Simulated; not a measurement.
# Cu2O6V2, r2SCAN: a self-consistent calculation at fixed positions

Program: an electronic-structure code (development build), plane waves with its own PAW datasets. The cell is a slab in vacuum. It was generated, and needn't be a real material.

## Input

Lengths are in Å, energies in eV and positions fractional. Keys for the starting density, mixing and convergence are left out.

```yaml
crystal:
  lattice:
    - [7.595738, 0.0, 0.0]
    - [0.013849, 5.072539, 0.0]
    - [0.0, 0.0, 19.65004384]
  atoms:
    - { symbol: Cu, position: [0.987913, 0.182284, 0.56635261], spin: 1.0 }
    - { symbol: Cu, position: [0.228653, 0.720887, 0.54349198], spin: 1.0 }
    - { symbol: O, position: [0.087661, 0.384611, 0.47735104] }
    - { symbol: O, position: [0.228307, 0.86643, 0.43256901] }
    - { symbol: O, position: [0.934645, 0.819364, 0.52435087] }
    - { symbol: O, position: [0.597022, 0.99311, 0.48241937] }
    - { symbol: O, position: [0.463006, 0.497672, 0.53033809] }
    - { symbol: O, position: [0.74419, 0.564623, 0.43754742] }
    - { symbol: V, position: [0.717528, 0.697575, 0.54049181], spin: 2.0 }
    - { symbol: V, position: [0.510565, 0.162727, 0.56743099], spin: 2.0 }
kpoints:
  mp_grid: { grid: [3, 4, 1], shift: [0.5, 0.0, 0.0] }
magnetization:
  spin_polarized: true
scf:
  occupations: { method: fermi_dirac }
hamiltonian:
  pseudopotentials: { kind: paw }
  xc: r2scan
efield:
  axis: 3
  dipole_correction: true
basis:
  ecutwfc: 500
```

## Result

- Free energy: -22489.0075 eV per cell, -2248.9007 eV per atom (its zero depends on the PAW datasets)
- Energy extrapolated to zero smearing: -22488.9190 eV per cell
- Valence electrons: 100
- k-points at the start of the run: 7
- Spin: collinear
- Total spin moment of the cell: about -0.3 μB

Electrons near each atom are the smooth valence density's integral over a sphere (radii in Å: Cu 1.40, O 0.95, V 1.40). The spheres may overlap, only waves up to 11 Å⁻¹ are summed, and the values aren't ionic charges. The spin moments are the program's own, from other spheres that don't overlap.

| Atom | Electrons | Spin moment, μB |
|---|---|---|
| Cu 1 | 18.10 | -0.07 |
| Cu 2 | 18.03 | -0.16 |
| O 3 | 5.22 | -1.14 |
| O 4 | 5.07 | -1.67 |
| O 5 | 5.59 | -0.18 |
| O 6 | 5.45 | -0.42 |
| O 7 | 5.59 | -0.17 |
| O 8 | 5.18 | -1.31 |
| V 9 | 12.37 | 1.26 |
| V 10 | 12.12 | 1.67 |

Long-wave Fourier components of the smooth valence density, as its integral over the cell times exp(-iG·r), in electrons:

| h k l | d, Å | Re | Im |
|---|---|---|---|
| 0 0 1 | 19.650 | -94.0 | 16.8 |
| 0 0 2 | 9.825 | 77.2 | -30.6 |
| 1 0 0 | 7.596 | 6.63 | -2.78 |
| 1 0 1 | 7.085 | -5.33 | 4.50 |
| 1 0 -1 | 7.085 | -6.86 | 0.80 |
| 0 0 3 | 6.550 | -53.5 | 39.4 |
| 1 0 2 | 6.009 | 2.87 | -5.70 |
| 1 0 -2 | 6.009 | 6.23 | 1.18 |
| 0 1 0 | 5.072 | 2.95 | 9.79 |
| 1 0 3 | 4.960 | 0.53 | 6.07 |
| 1 0 -3 | 4.960 | -4.98 | -2.91 |
| 0 0 4 | 4.912 | 27.5 | -42.5 |
| 0 1 1 | 4.912 | 1.89 | -7.18 |
| 0 1 -1 | 4.912 | -6.29 | -13.5 |

This state isn't known to be the ground state.
